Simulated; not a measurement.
# Ba2Cd2Sb2F2, a composed functional: a self-consistent calculation at fixed positions

Program: an electronic-structure code (development build), plane waves with its own PAW datasets. The cell is disordered. It was generated, and needn't be a real material.

## Input

Lengths are in Å, energies in eV and positions fractional. Keys for the starting density, mixing and convergence are left out.

```yaml
crystal:
  lattice:
    - [7.411146, -0.957112, -0.647468]
    - [0.007325, 5.816737, -0.035207]
    - [-0.824756, 0.340043, 5.359728]
  atoms:
    - { symbol: Ba, position: [0.483368, 0.178254, 0.449296] }
    - { symbol: Ba, position: [0.02307, 0.323239, 0.613873] }
    - { symbol: Cd, position: [0.014822, 0.825126, 0.955708] }
    - { symbol: Cd, position: [0.754615, 0.133522, 0.038531] }
    - { symbol: Sb, position: [0.307869, 0.651363, 0.308602] }
    - { symbol: Sb, position: [0.717587, 0.717949, 0.505423] }
    - { symbol: F, position: [0.828871, 0.536938, 0.148368] }
    - { symbol: F, position: [0.270032, 0.747246, 0.728538] }
kpoints:
  mp_grid: { grid: [3, 3, 4], shift: [0.5, 0.5, 0.0] }
magnetization:
  spin_polarized: false
scf:
  occupations: { method: fermi_dirac, width: 0.065 }
  lower_state_search: "off"
hamiltonian:
  pseudopotentials: { kind: paw }
  xc: { exchange: { rpbe: 0.9, slater: 0.1 }, correlation: lyp }
basis:
  ecutwfc: 420
```

## Result

- Free energy: -42893.2749 eV per cell, -5361.6594 eV per atom (its zero depends on the PAW datasets)
- Energy extrapolated to zero smearing: -42893.2529 eV per cell
- Valence electrons: 104
- k-points at the start of the run: 19
- Spin: not polarised

Electrons near each atom are the smooth valence density's integral over a sphere (radii in Å: Ba 1.40, Cd 1.40, Sb 1.40, F 0.96). The spheres may overlap, only waves up to 11 Å⁻¹ are summed, and the values aren't ionic charges.

| Atom | Electrons |
|---|---|
| Ba 1 | 7.45 |
| Ba 2 | 7.38 |
| Cd 3 | 18.76 |
| Cd 4 | 18.74 |
| Sb 5 | 13.16 |
| Sb 6 | 13.10 |
| F 7 | 6.66 |
| F 8 | 6.63 |

Long-wave Fourier components of the smooth valence density, as its integral over the cell times exp(-iG·r), in electrons:

| h k l | d, Å | Re | Im |
|---|---|---|---|
| 1 0 0 | 7.227 | 13.6 | 14.7 |
| 0 1 0 | 5.769 | 3.34 | 21.0 |
| 0 0 1 | 5.269 | 8.33 | -7.00 |
| 1 0 -1 | 4.842 | 19.0 | 1.61 |
| 1 -1 0 | 4.787 | -12.8 | 0.77 |
| 1 1 0 | 4.274 | 17.7 | 17.3 |
| 0 1 1 | 3.943 | 15.3 | 3.97 |
| 1 -1 -1 | 3.911 | -15.9 | -14.4 |
| 1 0 1 | 3.844 | 26.5 | 21.1 |
| 0 1 -1 | 3.839 | 19.6 | -11.5 |
| 2 0 0 | 3.613 | -17.5 | 6.95 |
| 1 1 -1 | 3.535 | 23.4 | 22.5 |
| 2 0 -1 | 3.379 | -7.42 | -9.72 |
| 1 -1 1 | 3.262 | -5.94 | -4.43 |

This state isn't known to be the ground state.
